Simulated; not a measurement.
# Pt6Cd2Ge2, r2SCAN: a self-consistent calculation at fixed positions

Program: an electronic-structure code (development build), plane waves with its own PAW datasets. The cell is a known structure type with other elements put in, then strained and with its atoms displaced. It was generated, and needn't be a real material.

## Input

Lengths are in Å, energies in eV and positions fractional. Keys for the starting density, mixing and convergence are left out.

```yaml
crystal:
  lattice:
    - [2.807821, 4.865309, 0.031614]
    - [-2.815599, 4.8698, -0.012568]
    - [0.045722, -3.234298, 5.470053]
  atoms:
    - { symbol: Pt, position: [0.58835, 0.003642, 0.72767] }
    - { symbol: Pt, position: [0.231807, 0.503249, 0.714596] }
    - { symbol: Pt, position: [0.983416, 0.228939, 0.750517] }
    - { symbol: Pt, position: [0.426302, 0.021917, 0.257762] }
    - { symbol: Pt, position: [0.833072, 0.427774, 0.260553] }
    - { symbol: Pt, position: [0.03684, 0.798856, 0.289015] }
    - { symbol: Cd, position: [0.419153, 0.377343, 0.117287] }
    - { symbol: Cd, position: [0.60872, 0.63856, 0.912685] }
    - { symbol: Ge, position: [0.15022, 0.15855, 0.479126] }
    - { symbol: Ge, position: [0.854558, 0.843279, 0.536334] }
kpoints:
  mp_grid: { grid: [4, 4, 4], shift: [0.5, 0.5, 0.0] }
magnetization:
  spin_polarized: false
scf:
  occupations: { method: fermi_dirac }
  lower_state_search: "off"
hamiltonian:
  pseudopotentials: { kind: paw }
  xc: r2scan
basis:
  ecutwfc: 500
```

## Result

- Free energy: -100347.7429 eV per cell, -10034.7743 eV per atom (its zero depends on the PAW datasets)
- Energy extrapolated to zero smearing: -100347.6918 eV per cell
- Valence electrons: 176
- k-points at the start of the run: 32
- Spin: not polarised

Electrons near each atom are the smooth valence density's integral over a sphere (radii in Å: Pt 1.40, Cd 1.40, Ge 1.40). The spheres may overlap, only waves up to 11 Å⁻¹ are summed, and the values aren't ionic charges.

| Atom | Electrons |
|---|---|
| Pt 1 | 17.87 |
| Pt 2 | 18.06 |
| Pt 3 | 17.63 |
| Pt 4 | 17.54 |
| Pt 5 | 17.90 |
| Pt 6 | 17.76 |
| Cd 7 | 19.59 |
| Cd 8 | 19.59 |
| Ge 9 | 16.55 |
| Ge 10 | 15.86 |

Long-wave Fourier components of the smooth valence density, as its integral over the cell times exp(-iG·r), in electrons:

| h k l | d, Å | Re | Im |
|---|---|---|---|
| 0 0 1 | 5.476 | -7.25 | -1.48 |
| 1 0 0 | 4.685 | -1.36 | -0.28 |
| 1 1 -1 | 4.662 | 11.9 | -2.69 |
| 0 1 0 | 4.657 | -2.26 | -7.86 |
| 0 1 -1 | 4.212 | -30.5 | 0.04 |
| 1 1 0 | 4.195 | -19.3 | 0.99 |
| 1 0 -1 | 4.158 | -29.6 | 5.70 |
| 1 0 1 | 3.163 | -37.2 | 4.63 |
| 1 1 -2 | 3.133 | -28.0 | -5.88 |
| 0 1 1 | 3.122 | -25.0 | -0.34 |
| 1 2 -1 | 2.813 | 23.8 | -6.24 |
| 1 -1 0 | 2.811 | 17.6 | 2.75 |
| 2 1 -1 | 2.809 | 10.0 | 1.50 |
| 0 1 -2 | 2.739 | 15.0 | 6.70 |

This state isn't known to be the ground state.
